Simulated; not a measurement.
# PtSe2P, a composed functional: a self-consistent calculation at fixed positions

Program: an electronic-structure code (development build), plane waves with its own PAW datasets. The system is an isolated atom, molecule or cluster in a periodic box.

## Input

Lengths are in Å, energies in eV and positions fractional. Keys for the starting density, mixing and convergence are left out.

```yaml
crystal:
  lattice:
    - [14.517321, 0.0, 0.0]
    - [0.0, 14.517321, 0.0]
    - [0.0, 0.0, 14.517321]
  atoms:
    - { symbol: Pt, position: [0.5, 0.5, 0.5] }
    - { symbol: Se, position: [0.538697367, 0.508654079, 0.344820139] }
    - { symbol: Se, position: [0.461302633, 0.508654079, 0.655179861] }
    - { symbol: P, position: [0.620500109, 0.38728913, 0.334811135] }
kpoints:
  mp_grid: { grid: [1, 1, 1], shift: [0, 0, 0] }
magnetization:
  spin_polarized: false
scf:
  occupations: { method: gaussian, width: 0.0179 }
hamiltonian:
  pseudopotentials: { kind: paw }
  xc:
    exchange: pbe
    correlation: pbe
    exx: [{ coeff: 0.373, omega: 0.802 }, { coeff: 0.052 }]
basis:
  ecutwfc: 420
```

## Result

- Free energy: -24219.0475 eV per cell, -6054.7619 eV per atom (its zero depends on the PAW datasets)
- Valence electrons: 55
- k-points at the start of the run: 1
- Spin: not polarised

Electrons near each atom are the smooth valence density's integral over a sphere (radii in Å: Pt 1.40, Se 1.40, P 1.39). The spheres may overlap, only waves up to 11 Å⁻¹ are summed, and the values aren't ionic charges.

| Atom | Electrons |
|---|---|
| Pt 1 | 16.91 |
| Se 2 | 15.17 |
| Se 3 | 14.81 |
| P 4 | 4.16 |

Long-wave Fourier components of the smooth valence density, as its integral over the cell times exp(-iG·r), in electrons:

| h k l | d, Å | Re | Im |
|---|---|---|---|
| 0 0 1 | 14.517 | -37.6 | -3.88 |
| 0 1 0 | 14.517 | -52.5 | -1.32 |
| 1 0 0 | 14.517 | -51.5 | 3.17 |
| 0 1 1 | 10.265 | 33.7 | 3.36 |
| 0 1 -1 | 10.265 | 38.7 | -2.28 |
| 1 0 1 | 10.265 | 44.4 | 1.13 |
| 1 0 -1 | 10.265 | 26.9 | -4.23 |
| 1 1 0 | 10.265 | 51.5 | -1.82 |
| 1 -1 0 | 10.265 | 47.5 | -2.79 |
| 1 1 1 | 8.382 | -41.5 | -2.24 |
| 1 1 -1 | 8.382 | -29.2 | 4.22 |
| 1 -1 1 | 8.382 | -43.1 | 0.60 |
| 1 -1 -1 | 8.382 | -23.8 | 1.92 |
| 0 0 2 | 7.259 | 3.63 | 3.42 |

This state isn't known to be the ground state.
